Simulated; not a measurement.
# NbO8Rb3, r2SCAN: a self-consistent calculation at fixed positions

Program: an electronic-structure code (development build), plane waves with its own PAW datasets. The cell is a known structure type with other elements put in, at an estimated volume. It was generated, and needn't be a real material.

## Input

Lengths are in Å, energies in eV and positions fractional. Keys for the starting density, mixing and convergence are left out.

```yaml
crystal:
  lattice:
    - [-3.488784, 3.488784, 3.996187]
    - [3.488784, -3.488784, 3.996187]
    - [3.488784, 3.488784, -3.996187]
  atoms:
    - { symbol: Nb, position: [0.0, 0.0, 0.0] }
    - { symbol: O, position: [0.66945, 0.66945, 0.72062] }
    - { symbol: O, position: [0.33055, 0.05117, 0.0] }
    - { symbol: O, position: [0.94883, 0.94883, 0.27938] }
    - { symbol: O, position: [0.05117, 0.33055, 0.0] }
    - { symbol: O, position: [0.76732, 0.76732, 0.57304] }
    - { symbol: O, position: [0.23268, 0.80572, 0.0] }
    - { symbol: O, position: [0.19428, 0.19428, 0.42696] }
    - { symbol: O, position: [0.80572, 0.23268, 0.0] }
    - { symbol: Rb, position: [0.75, 0.25, 0.5] }
    - { symbol: Rb, position: [0.25, 0.75, 0.5] }
    - { symbol: Rb, position: [0.5, 0.5, 0.0] }
kpoints:
  mp_grid: { grid: [4, 4, 4], shift: [0.0, 0.0, 0.0] }
magnetization:
  spin_polarized: false
scf:
  occupations: { method: fermi_dirac }
  lower_state_search: "off"
hamiltonian:
  pseudopotentials: { kind: paw }
  xc: r2scan
basis:
  ecutwfc: 500
```

## Result

- Free energy: -18943.3561 eV per cell, -1578.6130 eV per atom (its zero depends on the PAW datasets)
- Energy extrapolated to zero smearing: -18943.3561 eV per cell
- Valence electrons: 88
- k-points at the start of the run: 13
- Spin: not polarised

Electrons near each atom are the smooth valence density's integral over a sphere (radii in Å: Nb 1.40, O 0.95, Rb 1.40). The spheres may overlap, only waves up to 11 Å⁻¹ are summed, and the values aren't ionic charges.

| Atom | Electrons |
|---|---|
| Nb 1 | 11.74 |
| O 2 | 5.64 |
| O 3 | 5.64 |
| O 4 | 5.64 |
| O 5 | 5.64 |
| O 6 | 5.60 |
| O 7 | 5.60 |
| O 8 | 5.60 |
| O 9 | 5.60 |
| Rb 10 | 7.50 |
| Rb 11 | 7.50 |
| Rb 12 | 7.49 |

Long-wave Fourier components of the smooth valence density, as its integral over the cell times exp(-iG·r), in electrons:

| h k l | d, Å | Re | Im |
|---|---|---|---|
| 1 0 0 | 5.256 | 13.3 | 0.00 |
| 0 1 0 | 5.256 | 13.3 | 0.00 |
| 0 1 -1 | 5.256 | 13.3 | 0.00 |
| 1 0 -1 | 5.256 | 13.3 | 0.00 |
| 0 0 1 | 4.934 | 13.0 | 0.00 |
| 1 -1 0 | 4.934 | 13.0 | 0.00 |
| 1 1 -1 | 3.996 | 7.53 | 0.00 |
| 1 -1 1 | 3.489 | 1.85 | 0.00 |
| 1 -1 -1 | 3.489 | 1.85 | 0.00 |
| 1 1 0 | 3.105 | 15.4 | -11.0 |
| 0 2 -1 | 3.105 | 15.4 | 11.0 |
| 1 1 -2 | 3.105 | 15.4 | -11.0 |
| 2 0 -1 | 3.105 | 15.4 | 11.0 |
| 0 1 1 | 2.907 | -1.78 | -12.9 |

This state isn't known to be the ground state.
